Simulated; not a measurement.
# O6B2Tl6, a composed functional: a self-consistent calculation at fixed positions

Program: an electronic-structure code (development build), plane waves with its own PAW datasets. The cell is a slab in vacuum. It was generated, and needn't be a real material.

## Input

Lengths are in Å, energies in eV and positions fractional. Keys for the starting density, mixing and convergence are left out.

```yaml
crystal:
  lattice:
    - [9.202653, 0.0, 0.0]
    - [-0.018671, 3.740688, 0.0]
    - [0.0, 0.0, 23.86031941]
  atoms:
    - { symbol: O, position: [0.750717, 0.243193, 0.59929452] }
    - { symbol: O, position: [0.249653, 0.747134, 0.54546551] }
    - { symbol: O, position: [0.37528, 0.247025, 0.35623999] }
    - { symbol: O, position: [0.504225, 0.740722, 0.55045351] }
    - { symbol: O, position: [0.011388, 0.250724, 0.60485606] }
    - { symbol: O, position: [0.392674, 0.751423, 0.46155627] }
    - { symbol: B, position: [0.880849, 0.254794, 0.63034882] }
    - { symbol: B, position: [0.382492, 0.749216, 0.51944765] }
    - { symbol: Tl, position: [0.085301, 0.252079, 0.50580635] }
    - { symbol: Tl, position: [0.211103, 0.759006, 0.38998726] }
    - { symbol: Tl, position: [0.497625, 0.24871, 0.62268689] }
    - { symbol: Tl, position: [0.173136, 0.737335, 0.64376001] }
    - { symbol: Tl, position: [0.559557, 0.24957, 0.42691366] }
    - { symbol: Tl, position: [0.762218, 0.746665, 0.52534311] }
kpoints:
  mp_grid: { grid: [2, 5, 1], shift: [0.0, 0.0, 0.0] }
magnetization:
  spin_polarized: false
scf:
  occupations: { method: fermi_dirac }
  lower_state_search: "off"
hamiltonian:
  pseudopotentials: { kind: paw }
  xc: { exchange: r2scan, correlation: pbesol }
efield:
  axis: 3
  dipole_correction: true
basis:
  ecutwfc: 500
```

## Result

- Free energy: -72570.4678 eV per cell, -5183.6048 eV per atom (its zero depends on the PAW datasets)
- Energy extrapolated to zero smearing: -72570.3890 eV per cell
- Valence electrons: 120
- k-points at the start of the run: 6
- Spin: not polarised

Electrons near each atom are the smooth valence density's integral over a sphere (radii in Å: O 0.95, B 1.15, Tl 1.40). The spheres may overlap, only waves up to 11 Å⁻¹ are summed, and the values aren't ionic charges.

| Atom | Electrons |
|---|---|
| O 1 | 5.79 |
| O 2 | 5.87 |
| O 3 | 5.43 |
| O 4 | 5.90 |
| O 5 | 5.84 |
| O 6 | 5.86 |
| B 7 | 4.16 |
| B 8 | 5.48 |
| Tl 9 | 11.17 |
| Tl 10 | 11.13 |
| Tl 11 | 11.18 |
| Tl 12 | 11.18 |
| Tl 13 | 11.16 |
| Tl 14 | 11.18 |

Long-wave Fourier components of the smooth valence density, as its integral over the cell times exp(-iG·r), in electrons:

| h k l | d, Å | Re | Im |
|---|---|---|---|
| 0 0 1 | 23.860 | -99.5 | 14.7 |
| 0 0 2 | 11.930 | 50.8 | -20.1 |
| 1 0 0 | 9.203 | -12.3 | -20.4 |
| 1 0 1 | 8.586 | 4.74 | 20.7 |
| 1 0 -1 | 8.586 | 15.8 | 6.69 |
| 0 0 3 | 7.953 | -2.69 | 14.7 |
| 1 0 2 | 7.287 | 4.76 | -9.24 |
| 1 0 -2 | 7.287 | -14.7 | 11.0 |
| 1 0 3 | 6.018 | -12.4 | -3.38 |
| 1 0 -3 | 6.018 | 9.28 | -20.7 |
| 0 0 4 | 5.965 | -21.3 | -4.58 |
| 1 0 4 | 5.005 | 14.7 | 6.57 |
| 1 0 -4 | 5.005 | -0.73 | 17.1 |
| 0 0 5 | 4.772 | 17.1 | -1.91 |

This state isn't known to be the ground state.
